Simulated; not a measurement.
# Se2Ni3, r2SCAN: a self-consistent calculation at fixed positions

Program: an electronic-structure code (development build), plane waves with its own PAW datasets. The cell matches entry 1537620 of the Crystallography Open Database, at 0.977 times its volume per atom.

## Input

Lengths are in Å, energies in eV and positions fractional. Keys for the starting density, mixing and convergence are left out.

```yaml
crystal:
  lattice:
    - [4.2076562, 0.0, 0.0]
    - [-0.04773308, 4.20738826, 0.0]
    - [-0.04773308, -0.04827889, 4.20711039]
  atoms:
    - { symbol: Se, position: [0.25, 0.25, 0.25] }
    - { symbol: Se, position: [0.75, 0.75, 0.75] }
    - { symbol: Ni, position: [0.5, 0.25, 0.75] }
    - { symbol: Ni, position: [0.75, 0.5, 0.25] }
    - { symbol: Ni, position: [0.25, 0.75, 0.5] }
kpoints:
  mp_grid: { grid: [4, 4, 4], shift: [0.5, 0.5, 0.5] }
magnetization:
  spin_polarized: false
scf:
  occupations: { method: methfessel_paxton, width: 0.0553 }
  lower_state_search: "off"
hamiltonian:
  pseudopotentials: { kind: paw }
  xc: r2scan
basis:
  ecutwfc: 500
```

## Result

- Free energy: -28493.5419 eV per cell, -5698.7084 eV per atom (its zero depends on the PAW datasets)
- Energy extrapolated to zero smearing: -28493.5416 eV per cell
- Valence electrons: 86
- k-points at the start of the run: 10
- Spin: not polarised

Electrons near each atom are the smooth valence density's integral over a sphere (radii in Å: Se 1.40, Ni 1.38). The spheres may overlap, only waves up to 11 Å⁻¹ are summed, and the values aren't ionic charges.

| Atom | Electrons |
|---|---|
| Se 1 | 15.47 |
| Se 2 | 15.47 |
| Ni 3 | 18.07 |
| Ni 4 | 18.07 |
| Ni 5 | 18.07 |

Long-wave Fourier components of the smooth valence density, as its integral over the cell times exp(-iG·r), in electrons:

| h k l | d, Å | Re | Im |
|---|---|---|---|
| 0 0 1 | 4.207 | -15.4 | 0.00 |
| 0 1 0 | 4.207 | -15.4 | 0.00 |
| 1 0 0 | 4.207 | -15.4 | 0.00 |
| 0 1 -1 | 2.992 | 8.02 | -27.2 |
| 1 0 -1 | 2.992 | 8.02 | 27.2 |
| 1 -1 0 | 2.992 | 8.02 | -27.2 |
| 0 1 1 | 2.958 | -7.93 | 0.00 |
| 1 0 1 | 2.958 | -7.93 | 0.00 |
| 1 1 0 | 2.958 | -7.93 | 0.00 |
| 1 1 -1 | 2.438 | 12.1 | 0.00 |
| 1 -1 1 | 2.438 | 12.1 | 0.00 |
| 1 -1 -1 | 2.438 | 12.1 | 0.00 |
| 1 1 1 | 2.402 | -36.1 | 0.00 |
| 0 0 2 | 2.104 | -27.3 | 0.00 |

This state isn't known to be the ground state.
